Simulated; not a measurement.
# Sb2Te4Sn, a composed functional: a self-consistent calculation at fixed positions

Program: an electronic-structure code (development build), plane waves with its own PAW datasets. The cell is a slab in vacuum. It was generated, and needn't be a real material.

## Input

Lengths are in Å, energies in eV and positions fractional. Keys for the starting density, mixing and convergence are left out.

```yaml
crystal:
  lattice:
    - [4.365713, 0.0, 0.0]
    - [-2.16025, 3.786278, 0.0]
    - [0.0, 0.0, 26.116434]
  atoms:
    - { symbol: Sb, position: [0.232225, 0.698787, 0.277197] }
    - { symbol: Sb, position: [0.266884, 0.734717, 0.502526] }
    - { symbol: Te, position: [0.875694, 0.048712, 0.353867] }
    - { symbol: Te, position: [0.567452, 0.367564, 0.425815] }
    - { symbol: Sn, position: [0.927557, 0.052504, 0.119658] }
    - { symbol: Te, position: [0.239451, 0.724771, 0.039856] }
    - { symbol: Te, position: [0.599959, 0.403475, 0.198638] }
kpoints:
  mp_grid: { grid: [5, 5, 1], shift: [0.0, 0.5, 0.0] }
magnetization:
  spin_polarized: false
scf:
  occupations: { method: gaussian, width: 0.1336 }
  lower_state_search: "off"
hamiltonian:
  pseudopotentials: { kind: paw }
  xc: { exchange: { b88: 0.22, rpw86: 0.78 }, correlation: pbe }
basis:
  ecutwfc: 420
```

## Result

- Free energy: -47222.6217 eV per cell, -6746.0888 eV per atom (its zero depends on the PAW datasets)
- Energy extrapolated to zero smearing: -47222.6076 eV per cell
- Valence electrons: 108
- k-points at the start of the run: 13
- Spin: not polarised

Electrons near each atom are the smooth valence density's integral over a sphere (radii in Å: Sb 1.40, Te 1.40, Sn 1.40). The spheres may overlap, only waves up to 11 Å⁻¹ are summed, and the values aren't ionic charges.

| Atom | Electrons |
|---|---|
| Sb 1 | 12.85 |
| Sb 2 | 12.85 |
| Te 3 | 14.04 |
| Te 4 | 13.93 |
| Sn 5 | 12.00 |
| Te 6 | 13.92 |
| Te 7 | 14.01 |

Long-wave Fourier components of the smooth valence density, as its integral over the cell times exp(-iG·r), in electrons:

| h k l | d, Å | Re | Im |
|---|---|---|---|
| 0 0 1 | 26.116 | -10.6 | -62.6 |
| 0 0 2 | 13.058 | 8.14 | 1.54 |
| 0 0 3 | 8.706 | -5.35 | -19.2 |
| 0 0 4 | 6.529 | 6.51 | -2.77 |
| 0 0 5 | 5.223 | -2.83 | -8.92 |
| 0 0 6 | 4.353 | 5.73 | -9.00 |
| 1 0 0 | 3.792 | -1.79 | -8.63 |
| 0 1 0 | 3.786 | -2.94 | 10.2 |
| 1 -1 0 | 3.772 | -12.3 | 0.84 |
| 1 0 1 | 3.753 | 13.8 | -2.75 |
| 1 0 -1 | 3.753 | 4.67 | -1.90 |
| 0 1 1 | 3.747 | 1.60 | 4.68 |
| 0 1 -1 | 3.747 | 5.99 | 2.62 |
| 1 -1 1 | 3.734 | 1.18 | 2.42 |

This state isn't known to be the ground state.
